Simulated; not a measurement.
# Rb2PtCl6, a composed functional: a self-consistent calculation at fixed positions

Program: an electronic-structure code (development build), plane waves with its own PAW datasets. The cell is strained, with displaced atoms. It was generated, and needn't be a real material.

## Input

Lengths are in Å, energies in eV and positions fractional. Keys for the starting density, mixing and convergence are left out.

```yaml
crystal:
  lattice:
    - [-0.019431, 5.148661, 4.815172]
    - [4.940302, 0.207267, 4.588474]
    - [5.002812, 4.984473, 0.144757]
  atoms:
    - { symbol: Rb, position: [0.248334, 0.248889, 0.231512] }
    - { symbol: Rb, position: [0.766396, 0.739583, 0.73677] }
    - { symbol: Pt, position: [0.996734, 0.993223, 0.99943] }
    - { symbol: Cl, position: [0.745235, 0.234835, 0.259341] }
    - { symbol: Cl, position: [0.245796, 0.749733, 0.233442] }
    - { symbol: Cl, position: [0.235623, 0.764511, 0.74547] }
    - { symbol: Cl, position: [0.740297, 0.245071, 0.766197] }
    - { symbol: Cl, position: [0.226571, 0.254002, 0.767388] }
    - { symbol: Cl, position: [0.750255, 0.784432, 0.223016] }
kpoints:
  mp_grid: { grid: [3, 4, 4], shift: [0.0, 0.5, 0.5] }
magnetization:
  spin_polarized: false
scf:
  occupations: { method: fermi_dirac }
  lower_state_search: "off"
hamiltonian:
  pseudopotentials: { kind: paw }
  xc:
    exchange: { pbe: { weight: 1.0, kappa: 0.685, mu: 0.1281 } }
    correlation: lyp
basis:
  ecutwfc: 420
```

## Result

- Free energy: -25152.5065 eV per cell, -2794.7229 eV per atom (its zero depends on the PAW datasets)
- Energy extrapolated to zero smearing: -25152.5036 eV per cell
- Valence electrons: 78
- k-points at the start of the run: 24
- Spin: not polarised

Electrons near each atom are the smooth valence density's integral over a sphere (radii in Å: Rb 1.40, Pt 1.40, Cl 1.28). The spheres may overlap, only waves up to 11 Å⁻¹ are summed, and the values aren't ionic charges.

| Atom | Electrons |
|---|---|
| Rb 1 | 7.45 |
| Rb 2 | 7.45 |
| Pt 3 | 17.18 |
| Cl 4 | 6.14 |
| Cl 5 | 6.17 |
| Cl 6 | 6.17 |
| Cl 7 | 6.16 |
| Cl 8 | 6.28 |
| Cl 9 | 6.42 |

Long-wave Fourier components of the smooth valence density, as its integral over the cell times exp(-iG·r), in electrons:

| h k l | d, Å | Re | Im |
|---|---|---|---|
| 1 0 0 | 5.763 | 17.1 | 0.36 |
| 1 1 1 | 5.727 | 16.1 | 0.99 |
| 0 0 1 | 5.495 | 17.6 | 0.14 |
| 0 1 0 | 5.402 | 16.9 | 0.45 |
| 0 1 1 | 4.981 | 12.5 | -1.73 |
| 1 0 1 | 4.951 | 12.4 | 0.77 |
| 1 1 0 | 4.619 | 12.1 | 2.79 |
| 1 1 2 | 3.529 | 13.4 | 2.04 |
| 2 1 1 | 3.516 | 13.4 | 1.02 |
| 1 -1 0 | 3.494 | 13.3 | -0.21 |
| 1 0 -1 | 3.417 | 13.2 | -1.84 |
| 1 2 1 | 3.357 | 13.0 | 3.81 |
| 0 1 -1 | 3.254 | 12.9 | 1.03 |
| 2 1 2 | 3.039 | 10.1 | 0.96 |

This state isn't known to be the ground state.
